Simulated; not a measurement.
# WB2, PBE: a self-consistent calculation at fixed positions

Program: an electronic-structure code (development build), plane waves with its own PAW datasets. The cell is strained, with displaced atoms. It was generated, and needn't be a real material.

## Input

Lengths are in Å, energies in eV and positions fractional. Keys for the starting density, mixing and convergence are left out.

```yaml
crystal:
  lattice:
    - [3.043808, -0.013984, -0.028378]
    - [-1.534015, 2.642218, 0.018058]
    - [-0.02866, 0.004512, 3.035355]
  atoms:
    - { symbol: W, position: [0.95404, 0.949442, 0.05131] }
    - { symbol: B, position: [0.2929, 0.606054, 0.511095] }
    - { symbol: B, position: [0.625783, 0.350724, 0.517194] }
kpoints:
  mp_grid: { grid: [7, 7, 6], shift: [0.0, 0.5, 0.5] }
magnetization:
  spin_polarized: false
scf:
  occupations: { method: fermi_dirac }
  lower_state_search: "off"
hamiltonian:
  pseudopotentials: { kind: paw }
  xc: pbe
basis:
  ecutwfc: 420
```

## Result

- Free energy: -10696.0257 eV per cell, -3565.3419 eV per atom (its zero depends on the PAW datasets)
- Energy extrapolated to zero smearing: -10696.0058 eV per cell
- Valence electrons: 20
- k-points at the start of the run: 147
- Spin: not polarised

Electrons near each atom are the smooth valence density's integral over a sphere (radii in Å: W 1.40, B 1.15). The spheres may overlap, only waves up to 11 Å⁻¹ are summed, and the values aren't ionic charges.

| Atom | Electrons |
|---|---|
| W 1 | 13.20 |
| B 2 | 3.82 |
| B 3 | 3.85 |

Long-wave Fourier components of the smooth valence density, as its integral over the cell times exp(-iG·r), in electrons:

| h k l | d, Å | Re | Im |
|---|---|---|---|
| 0 0 1 | 3.035 | 4.20 | -2.16 |
| 1 -1 0 | 2.646 | 5.72 | -0.28 |
| 0 1 0 | 2.635 | 4.30 | 1.76 |
| 1 0 0 | 2.625 | 4.83 | 1.49 |
| 1 -1 -1 | 2.012 | 4.00 | 1.20 |
| 1 0 -1 | 2.000 | 3.76 | 2.44 |
| 0 1 1 | 1.993 | 4.73 | 0.02 |
| 0 1 -1 | 1.987 | 3.87 | 2.47 |
| 1 -1 1 | 1.977 | 3.79 | -1.29 |
| 1 0 1 | 1.971 | 4.29 | -0.04 |
| 1 -2 0 | 1.528 | 1.90 | -0.61 |
| 2 -1 0 | 1.522 | 1.89 | 0.53 |
| 0 0 2 | 1.518 | 1.68 | -1.09 |
| 1 1 0 | 1.516 | 1.69 | 1.10 |

This state isn't known to be the ground state.
